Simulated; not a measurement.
# Ho3Ag3Ge3, PBE: a self-consistent calculation at fixed positions

Program: an electronic-structure code (development build), plane waves with its own PAW datasets. The cell is strained, with displaced atoms. It was generated, and needn't be a real material.

## Input

Lengths are in Å, energies in eV and positions fractional. Keys for the starting density, mixing and convergence are left out.

```yaml
crystal:
  lattice:
    - [7.036361, -0.07531, 0.020299]
    - [-3.583401, 6.242771, -0.008634]
    - [0.011992, 0.001034, 4.119179]
  atoms:
    - { symbol: Ho, position: [0.595237, 0.020666, 0.031962] }
    - { symbol: Ho, position: [0.447357, 0.436641, 0.012809] }
    - { symbol: Ho, position: [0.011452, 0.582923, 0.001289] }
    - { symbol: Ag, position: [0.288621, 0.67693, 0.462396] }
    - { symbol: Ag, position: [0.689357, 0.327577, 0.460075] }
    - { symbol: Ag, position: [0.950315, 0.956648, 0.017509] }
    - { symbol: Ge, position: [0.237504, 0.965475, 0.539172] }
    - { symbol: Ge, position: [0.775147, 0.744607, 0.534096] }
    - { symbol: Ge, position: [0.971882, 0.240172, 0.551177] }
kpoints:
  mp_grid: { grid: [3, 3, 5], shift: [0.0, 0.5, 0.0] }
magnetization:
  spin_polarized: false
scf:
  occupations: { method: fermi_dirac }
  lower_state_search: "off"
hamiltonian:
  pseudopotentials: { kind: paw }
  xc: pbe
basis:
  ecutwfc: 420
```

## Result

- Free energy: -69608.6830 eV per cell, -7734.2981 eV per atom (its zero depends on the PAW datasets)
- Energy extrapolated to zero smearing: -69607.6608 eV per cell
- Valence electrons: 162
- k-points at the start of the run: 23
- Spin: not polarised

Electrons near each atom are the smooth valence density's integral over a sphere (radii in Å: Ho 1.40, Ag 1.40, Ge 1.40). The spheres may overlap, only waves up to 11 Å⁻¹ are summed, and the values aren't ionic charges.

| Atom | Electrons |
|---|---|
| Ho 1 | 19.11 |
| Ho 2 | 18.95 |
| Ho 3 | 19.20 |
| Ag 4 | 18.43 |
| Ag 5 | 18.41 |
| Ag 6 | 18.32 |
| Ge 7 | 13.07 |
| Ge 8 | 13.06 |
| Ge 9 | 13.02 |

Long-wave Fourier components of the smooth valence density, as its integral over the cell times exp(-iG·r), in electrons:

| h k l | d, Å | Re | Im |
|---|---|---|---|
| 0 1 0 | 6.204 | -1.22 | 7.20 |
| 1 -1 0 | 6.176 | -12.6 | -4.63 |
| 1 0 0 | 6.065 | 6.86 | 9.69 |
| 0 0 1 | 4.119 | 1.36 | -4.95 |
| 1 -2 0 | 3.599 | 4.51 | 2.79 |
| 1 1 0 | 3.533 | 21.9 | 18.5 |
| 2 -1 0 | 3.518 | 6.52 | 6.73 |
| 1 -1 1 | 3.434 | 13.9 | 9.50 |
| 0 1 1 | 3.433 | 3.25 | 3.23 |
| 0 1 -1 | 3.431 | 3.22 | -1.66 |
| 1 -1 -1 | 3.419 | 13.1 | -2.84 |
| 1 0 1 | 3.416 | -0.47 | 13.3 |
| 1 0 -1 | 3.399 | -3.55 | -2.39 |
| 0 2 0 | 3.102 | 15.3 | 3.68 |

This state isn't known to be the ground state.
